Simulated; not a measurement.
# Ge2H2, r2SCANh: a self-consistent calculation at fixed positions

Program: an electronic-structure code (development build), plane waves with its own PAW datasets. The cell is a known structure type with other elements put in, at an estimated volume. It was generated, and needn't be a real material.

## Input

Lengths are in Å, energies in eV and positions fractional. Keys for the starting density, mixing and convergence are left out.

```yaml
crystal:
  lattice:
    - [3.947859, 0.0, 0.0]
    - [-1.973929, 3.418949, 0.0]
    - [0.0, 0.0, 5.566171]
  atoms:
    - { symbol: Ge, position: [0.3333, 0.6667, 0.075] }
    - { symbol: Ge, position: [0.6667, 0.3333, 0.925] }
    - { symbol: H, position: [0.3333, 0.6667, 0.337963] }
    - { symbol: H, position: [0.6667, 0.3333, 0.662037] }
kpoints:
  mp_grid: { grid: [3, 3, 2], shift: [0, 0, 0] }
magnetization:
  spin_polarized: false
scf:
  occupations: { method: cold, width: 0.0816 }
hamiltonian:
  pseudopotentials: { kind: paw }
  xc: r2scanh
basis:
  ecutwfc: 500
```

## Result

The hybrid ran on the mesh above. Its free energy and density were then corrected to a 5×5×3 mesh, by adding the change that an r2SCAN run showed between the two meshes.

- Free energy: -8636.3980 eV per cell, -2159.0995 eV per atom (its zero depends on the PAW datasets)
- Valence electrons: 30
- k-points at the start of the run: 8
- Spin: not polarised

Electrons near each atom are the smooth valence density's integral over a sphere (radii in Å: Ge 1.40, H 0.66). The spheres may overlap, only waves up to 11 Å⁻¹ are summed, and the values aren't ionic charges.

| Atom | Electrons |
|---|---|
| Ge 1 | 13.31 |
| Ge 2 | 13.31 |
| H 3 | 0.73 |
| H 4 | 0.73 |

Long-wave Fourier components of the smooth valence density, as the integral over the cell of the density times exp(-iG·r), in electrons:

| h k l | d, Å | Re | Im |
|---|---|---|---|
| 0 0 1 | 5.566 | 21.0 | 0.00 |
| 0 1 0 | 3.419 | -11.2 | 0.00 |
| 1 0 0 | 3.419 | -11.2 | 0.00 |
| 1 -1 0 | 3.419 | -11.2 | 0.00 |
| 1 0 1 | 2.913 | -16.6 | 0.00 |
| 1 0 -1 | 2.913 | 0.32 | 0.00 |
| 0 1 1 | 2.913 | 0.32 | 0.00 |
| 0 1 -1 | 2.913 | -16.6 | 0.00 |
| 1 -1 1 | 2.913 | 0.31 | 0.00 |
| 1 -1 -1 | 2.913 | -16.6 | 0.00 |
| 0 0 2 | 2.783 | 10.4 | 0.00 |
| 0 1 2 | 2.158 | 5.78 | 0.00 |
| 0 1 -2 | 2.158 | -14.4 | 0.00 |
| 1 0 2 | 2.158 | -14.4 | 0.00 |

This state isn't known to be the ground state.
